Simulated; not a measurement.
# O4N4Nb4, PBEsol: a self-consistent calculation at fixed positions

Program: an electronic-structure code (development build), plane waves with its own PAW datasets. The cell matches entry 1525453 of the Crystallography Open Database, at 0.963 times its volume per atom.

## Input

Lengths are in Å, energies in eV and positions fractional. Keys for the starting density, mixing and convergence are left out.

```yaml
crystal:
  lattice:
    - [4.90765792, 0.0, 0.0]
    - [0.0, 4.96986767, 0.0]
    - [-0.91071122, 0.0, 5.04634616]
  atoms:
    - { symbol: O, position: [0.0636, 0.3244, 0.3476] }
    - { symbol: O, position: [0.9364, 0.8244, 0.1524] }
    - { symbol: O, position: [0.9364, 0.6756, 0.6524] }
    - { symbol: O, position: [0.0636, 0.1756, 0.8476] }
    - { symbol: "N", position: [0.4402, 0.7546, 0.4782] }
    - { symbol: "N", position: [0.5598, 0.2546, 0.0218] }
    - { symbol: "N", position: [0.5598, 0.2454, 0.5218] }
    - { symbol: "N", position: [0.4402, 0.7454, 0.9782] }
    - { symbol: Nb, position: [0.2911, 0.0472, 0.2151] }
    - { symbol: Nb, position: [0.7089, 0.5472, 0.2849] }
    - { symbol: Nb, position: [0.7089, 0.9528, 0.7849] }
    - { symbol: Nb, position: [0.2911, 0.4528, 0.7151] }
kpoints:
  mp_grid: { grid: [4, 4, 4], shift: [0.0, 0.5, 0.0] }
magnetization:
  spin_polarized: true
scf:
  occupations: { method: fermi_dirac }
hamiltonian:
  pseudopotentials: { kind: paw }
  xc: pbesol
basis:
  ecutwfc: 420
```

## Result

- Free energy: -21751.0745 eV per cell, -1812.5895 eV per atom (its zero depends on the PAW datasets)
- Energy extrapolated to zero smearing: -21751.0744 eV per cell
- Valence electrons: 96
- k-points at the start of the run: 20
- Spin: collinear, with every site's spin moment under 0.01 μB

Electrons near each atom are the smooth valence density's integral over a sphere (radii in Å: O 0.95, N 1.02, Nb 1.40). The spheres may overlap, only waves up to 11 Å⁻¹ are summed, and the values aren't ionic charges.

| Atom | Electrons |
|---|---|
| O 1 | 5.80 |
| O 2 | 5.80 |
| O 3 | 5.80 |
| O 4 | 5.80 |
| N 5 | 5.11 |
| N 6 | 5.11 |
| N 7 | 5.11 |
| N 8 | 5.11 |
| Nb 9 | 12.03 |
| Nb 10 | 12.03 |
| Nb 11 | 12.03 |
| Nb 12 | 12.03 |

Long-wave Fourier components of the smooth valence density, as its integral over the cell times exp(-iG·r), in electrons:

| h k l | d, Å | Re | Im |
|---|---|---|---|
| 1 0 0 | 4.830 | -6.34 | 0.00 |
| 0 1 1 | 3.541 | 11.1 | 0.00 |
| 0 1 -1 | 3.541 | 11.1 | 0.00 |
| 1 1 0 | 3.464 | -9.68 | 0.00 |
| 1 -1 0 | 3.464 | 9.68 | 0.00 |
| 1 1 -1 | 3.042 | 25.0 | 0.00 |
| 1 -1 -1 | 3.042 | 25.0 | 0.00 |
| 1 1 1 | 2.700 | -15.9 | 0.00 |
| 1 -1 1 | 2.700 | -15.9 | 0.00 |
| 0 0 2 | 2.523 | -13.6 | 0.00 |
| 0 2 0 | 2.485 | -3.38 | 0.00 |
| 1 0 -2 | 2.420 | -8.41 | 0.00 |
| 2 0 0 | 2.415 | 1.06 | 0.00 |
| 0 1 2 | 2.250 | 6.77 | 0.00 |

This state isn't known to be the ground state.
